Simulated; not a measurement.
# NaHF2, a composed functional: a self-consistent calculation at fixed positions

Program: an electronic-structure code (development build), plane waves with its own PAW datasets. The cell matches entry 1010284 of the Crystallography Open Database, at 1.006 times its volume per atom.

## Input

Lengths are in Å, energies in eV and positions fractional. Keys for the starting density, mixing and convergence are left out.

```yaml
crystal:
  lattice:
    - [1.185426, -3.254266, 0.0]
    - [0.0, 1.843032, -2.932356]
    - [3.874161, 3.254266, 0.0]
  atoms:
    - { symbol: Na, position: [0.0, 0.0, 0.0] }
    - { symbol: H, position: [0.5, 0.5, 0.5] }
    - { symbol: F, position: [0.41, 0.59, 0.23] }
    - { symbol: F, position: [0.59, 0.41, 0.77] }
kpoints:
  mp_grid: { grid: [4, 4, 3], shift: [0, 0, 0] }
magnetization:
  spin_polarized: false
scf:
  occupations: { method: fermi_dirac }
hamiltonian:
  pseudopotentials: { kind: paw }
  xc: { exchange: pbesol, correlation: pbesol, exx: { coeff: 0.182 } }
basis:
  ecutwfc: 420
```

## Result

The hybrid ran on the mesh above. Its free energy and density were then corrected to a 6×6×4 mesh, by adding the change that a PBEsol run showed between the two meshes.

- Free energy: -3101.4074 eV per cell, -775.3518 eV per atom (its zero depends on the PAW datasets)
- Valence electrons: 24
- k-points at the start of the run: 17
- Spin: not polarised

Electrons near each atom are the smooth valence density's integral over a sphere (radii in Å: Na 1.40, H 0.66, F 0.96). The spheres may overlap, only waves up to 11 Å⁻¹ are summed, and the values aren't ionic charges.

| Atom | Electrons |
|---|---|
| Na 1 | 8.47 |
| H 2 | 0.64 |
| F 3 | 6.75 |
| F 4 | 6.75 |

Long-wave Fourier components of the smooth valence density, as its integral over the cell times exp(-iG·r), in electrons:

| h k l | d, Å | Re | Im |
|---|---|---|---|
| 0 0 1 | 4.648 | 8.65 | 0.00 |
| 0 1 0 | 2.932 | -3.03 | 0.00 |
| 1 0 0 | 2.932 | -3.03 | 0.00 |
| 1 -1 -1 | 2.932 | -3.03 | 0.00 |
| 0 1 1 | 2.755 | 11.3 | 0.00 |
| 1 0 -1 | 2.755 | 11.3 | 0.00 |
| 1 -1 0 | 2.755 | 11.3 | 0.00 |
| 0 0 2 | 2.324 | -2.81 | 0.00 |
| 0 1 -1 | 2.274 | 0.37 | 0.00 |
| 1 0 1 | 2.274 | 0.37 | 0.00 |
| 1 -1 -2 | 2.274 | 0.37 | 0.00 |
| 0 1 2 | 2.042 | 13.0 | 0.00 |
| 1 -1 1 | 2.042 | 13.0 | 0.00 |
| 1 0 -2 | 2.042 | 13.0 | 0.00 |

This state isn't known to be the ground state.
